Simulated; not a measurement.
# HfLi2F6, a composed functional: a self-consistent calculation at fixed positions

Program: an electronic-structure code (development build), plane waves with its own PAW datasets. The cell is a known structure type with other elements put in, at an estimated volume, with no exact symmetry. It was generated, and needn't be a real material.

## Input

Lengths are in Å, energies in eV and positions fractional. Keys for the starting density, mixing and convergence are left out.

```yaml
crystal:
  lattice:
    - [2.56520883, 4.31583155, 0.02001321]
    - [-2.51913838, 4.28923225, 0.06101034]
    - [-0.03827777, 0.04367733, 4.50709492]
  atoms:
    - { symbol: Hf, position: [0.986927, 0.01417, 0.014461] }
    - { symbol: Li, position: [0.340252, 0.328028, 0.507376] }
    - { symbol: Li, position: [0.670142, 0.668184, 0.497841] }
    - { symbol: F, position: [0.022471, 0.314344, 0.240384] }
    - { symbol: F, position: [0.667302, 0.001441, 0.238969] }
    - { symbol: F, position: [0.343916, 0.667517, 0.253011] }
    - { symbol: F, position: [0.681192, 0.332868, 0.719002] }
    - { symbol: F, position: [0.304728, 0.99447, 0.734108] }
    - { symbol: F, position: [0.013688, 0.684524, 0.736049] }
kpoints:
  mp_grid: { grid: [4, 4, 4], shift: [0.5, 0.5, 0.0] }
magnetization:
  spin_polarized: false
scf:
  occupations: { method: fermi_dirac }
  lower_state_search: "off"
hamiltonian:
  pseudopotentials: { kind: paw }
  xc: { exchange: r2scan, correlation: pbesol }
basis:
  ecutwfc: 500
```

## Result

- Free energy: -21039.7784 eV per cell, -2337.7532 eV per atom (its zero depends on the PAW datasets)
- Energy extrapolated to zero smearing: -21039.7784 eV per cell
- Valence electrons: 74
- k-points at the start of the run: 32
- Spin: not polarised

Electrons near each atom are the smooth valence density's integral over a sphere (radii in Å: Hf 1.40, Li 1.40, F 0.96). The spheres may overlap, only waves up to 11 Å⁻¹ are summed, and the values aren't ionic charges.

| Atom | Electrons |
|---|---|
| Hf 1 | 24.55 |
| Li 2 | 3.41 |
| Li 3 | 3.46 |
| F 4 | 6.84 |
| F 5 | 6.84 |
| F 6 | 6.79 |
| F 7 | 6.80 |
| F 8 | 6.82 |
| F 9 | 6.80 |

Long-wave Fourier components of the smooth valence density, as its integral over the cell times exp(-iG·r), in electrons:

| h k l | d, Å | Re | Im |
|---|---|---|---|
| 0 0 1 | 4.506 | 14.7 | -1.89 |
| 1 0 0 | 4.398 | 19.5 | 0.29 |
| 0 1 0 | 4.356 | 19.8 | -1.66 |
| 1 1 0 | 4.302 | 20.7 | -1.04 |
| 0 1 1 | 3.170 | 19.1 | -3.14 |
| 1 0 -1 | 3.155 | 19.6 | 1.21 |
| 1 1 1 | 3.142 | 18.4 | 0.46 |
| 1 0 1 | 3.140 | 20.3 | 1.48 |
| 0 1 -1 | 3.095 | 20.7 | 0.16 |
| 1 1 -1 | 3.082 | 18.1 | -0.34 |
| 1 -1 0 | 2.542 | 5.44 | 2.99 |
| 2 1 0 | 2.509 | 3.07 | 1.47 |
| 1 2 0 | 2.486 | 3.30 | -0.81 |
| 0 0 2 | 2.253 | -9.78 | -7.05 |

This state isn't known to be the ground state.
